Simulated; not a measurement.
# Pt8, PBE: a self-consistent calculation at fixed positions

Program: an electronic-structure code (development build), plane waves with its own PAW datasets. The cell is strained, with displaced atoms. It was generated, and needn't be a real material.

## Input

Lengths are in Å, energies in eV and positions fractional. Keys for the starting density, mixing and convergence are left out.

```yaml
crystal:
  lattice:
    - [0.053332, 3.788999, 3.887367]
    - [5.868691, -1.788875, -0.025627]
    - [4.011418, 3.874623, -0.032292]
  atoms:
    - { symbol: Pt, position: [0.004299, 0.998107, 0.997521] }
    - { symbol: Pt, position: [0.998512, 0.004794, 0.489825] }
    - { symbol: Pt, position: [0.494171, 0.492013, 0.246695] }
    - { symbol: Pt, position: [0.486707, 0.498005, 0.747893] }
    - { symbol: Pt, position: [0.492579, 0.003093, 0.991703] }
    - { symbol: Pt, position: [0.499148, 0.001864, 0.486535] }
    - { symbol: Pt, position: [0.982042, 0.482785, 0.265982] }
    - { symbol: Pt, position: [0.987004, 0.49254, 0.760176] }
kpoints:
  mp_grid: { grid: [5, 4, 5], shift: [0.0, 0.0, 0.5] }
magnetization:
  spin_polarized: false
scf:
  occupations: { method: fermi_dirac }
  lower_state_search: "off"
hamiltonian:
  pseudopotentials: { kind: paw }
  xc: pbe
basis:
  ecutwfc: 420
```

## Result

- Free energy: -100183.5446 eV per cell, -12522.9431 eV per atom (its zero depends on the PAW datasets)
- Energy extrapolated to zero smearing: -100183.3416 eV per cell
- Valence electrons: 144
- k-points at the start of the run: 51
- Spin: not polarised

Electrons near each atom are the smooth valence density's integral over a sphere (radii in Å: Pt 1.40). The spheres may overlap, only waves up to 11 Å⁻¹ are summed, and the values aren't ionic charges.

| Atom | Electrons |
|---|---|
| Pt 1 | 17.19 |
| Pt 2 | 17.21 |
| Pt 3 | 17.18 |
| Pt 4 | 17.21 |
| Pt 5 | 17.19 |
| Pt 6 | 17.22 |
| Pt 7 | 17.21 |
| Pt 8 | 17.19 |

Long-wave Fourier components of the smooth valence density, as its integral over the cell times exp(-iG·r), in electrons:

| h k l | d, Å | Re | Im |
|---|---|---|---|
| 0 1 1 | 4.794 | -0.98 | -0.70 |
| 1 0 1 | 4.642 | 0.54 | -1.29 |
| 1 -1 0 | 4.426 | -0.02 | -0.91 |
| 0 1 0 | 4.413 | 0.10 | -3.74 |
| 1 0 0 | 3.899 | -0.06 | 0.06 |
| 1 1 1 | 3.589 | -0.70 | -0.62 |
| 0 0 1 | 3.572 | -0.30 | -0.96 |
| 0 2 1 | 2.997 | 1.84 | 0.01 |
| 1 -1 1 | 2.912 | -0.04 | -1.60 |
| 1 1 2 | 2.787 | 0.32 | -4.03 |
| 1 -2 0 | 2.682 | -0.01 | -1.99 |
| 1 -1 -1 | 2.663 | 0.91 | -1.05 |
| 1 -2 -1 | 2.647 | -0.74 | -1.50 |
| 2 0 1 | 2.617 | -0.59 | -0.75 |

This state isn't known to be the ground state.
